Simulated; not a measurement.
# Nb8Rh8, PBE: a self-consistent calculation at fixed positions

Program: an electronic-structure code (development build), plane waves with its own PAW datasets. The cell is a slab in vacuum. It was generated, and needn't be a real material.

## Input

Lengths are in Å, energies in eV and positions fractional. Keys for the starting density, mixing and convergence are left out.

```yaml
crystal:
  lattice:
    - [5.752004, 0.0, 0.0]
    - [0.124869, -4.46719, 0.0]
    - [0.0, 0.0, 19.462916]
  atoms:
    - { symbol: Nb, position: [0.98412, 0.266856, 0.081974] }
    - { symbol: Nb, position: [0.270985, 0.261582, 0.212771] }
    - { symbol: Nb, position: [0.574907, 0.294891, 0.323341] }
    - { symbol: Nb, position: [0.847221, 0.250134, 0.458844] }
    - { symbol: Nb, position: [0.264294, 0.726364, 0.031078] }
    - { symbol: Nb, position: [0.556906, 0.758565, 0.161953] }
    - { symbol: Nb, position: [0.806333, 0.757806, 0.290165] }
    - { symbol: Nb, position: [0.085478, 0.785451, 0.420082] }
    - { symbol: Rh, position: [0.521202, 0.245142, 0.083893] }
    - { symbol: Rh, position: [0.769907, 0.245366, 0.214181] }
    - { symbol: Rh, position: [0.068551, 0.223274, 0.331118] }
    - { symbol: Rh, position: [0.347933, 0.247251, 0.46036] }
    - { symbol: Rh, position: [0.755423, 0.764352, 0.040766] }
    - { symbol: Rh, position: [0.031867, 0.760574, 0.167408] }
    - { symbol: Rh, position: [0.280613, 0.766929, 0.286274] }
    - { symbol: Rh, position: [0.577659, 0.74946, 0.40622] }
kpoints:
  mp_grid: { grid: [3, 4, 1], shift: [0.5, 0.5, 0.0] }
magnetization:
  spin_polarized: false
scf:
  occupations: { method: fermi_dirac }
  lower_state_search: "off"
hamiltonian:
  pseudopotentials: { kind: paw }
  xc: pbe
basis:
  ecutwfc: 420
```

## Result

- Free energy: -87637.7808 eV per cell, -5477.3613 eV per atom (its zero depends on the PAW datasets)
- Energy extrapolated to zero smearing: -87637.4388 eV per cell
- Valence electrons: 240
- k-points at the start of the run: 6
- Spin: not polarised

Electrons near each atom are the smooth valence density's integral over a sphere (radii in Å: Nb 1.40, Rh 1.40). The spheres may overlap, only waves up to 11 Å⁻¹ are summed, and the values aren't ionic charges.

| Atom | Electrons |
|---|---|
| Nb 1 | 11.31 |
| Nb 2 | 11.54 |
| Nb 3 | 11.70 |
| Nb 4 | 11.31 |
| Nb 5 | 11.15 |
| Nb 6 | 11.47 |
| Nb 7 | 11.68 |
| Nb 8 | 11.42 |
| Rh 9 | 16.35 |
| Rh 10 | 16.65 |
| Rh 11 | 16.54 |
| Rh 12 | 16.12 |
| Rh 13 | 16.29 |
| Rh 14 | 16.44 |
| Rh 15 | 16.56 |
| Rh 16 | 16.34 |

Long-wave Fourier components of the smooth valence density, as its integral over the cell times exp(-iG·r), in electrons:

| h k l | d, Å | Re | Im |
|---|---|---|---|
| 0 0 1 | 19.463 | 1.51 | -153 |
| 0 0 2 | 9.732 | -3.08 | 1.02 |
| 0 0 3 | 6.488 | 3.94 | -45.2 |
| 1 0 0 | 5.750 | -1.22 | 4.44 |
| 1 0 1 | 5.514 | 3.56 | 9.07 |
| 1 0 -1 | 5.514 | -1.89 | 15.0 |
| 1 0 2 | 4.950 | 0.48 | 1.12 |
| 1 0 -2 | 4.950 | -20.4 | 3.03 |
| 0 0 4 | 4.866 | 7.54 | -3.04 |
| 0 1 0 | 4.467 | 4.23 | 0.10 |
| 0 1 1 | 4.354 | -2.51 | 13.2 |
| 0 1 -1 | 4.354 | -2.34 | 19.6 |
| 1 0 3 | 4.303 | 5.48 | 9.62 |
| 1 0 -3 | 4.303 | -7.44 | -10.5 |

This state isn't known to be the ground state.
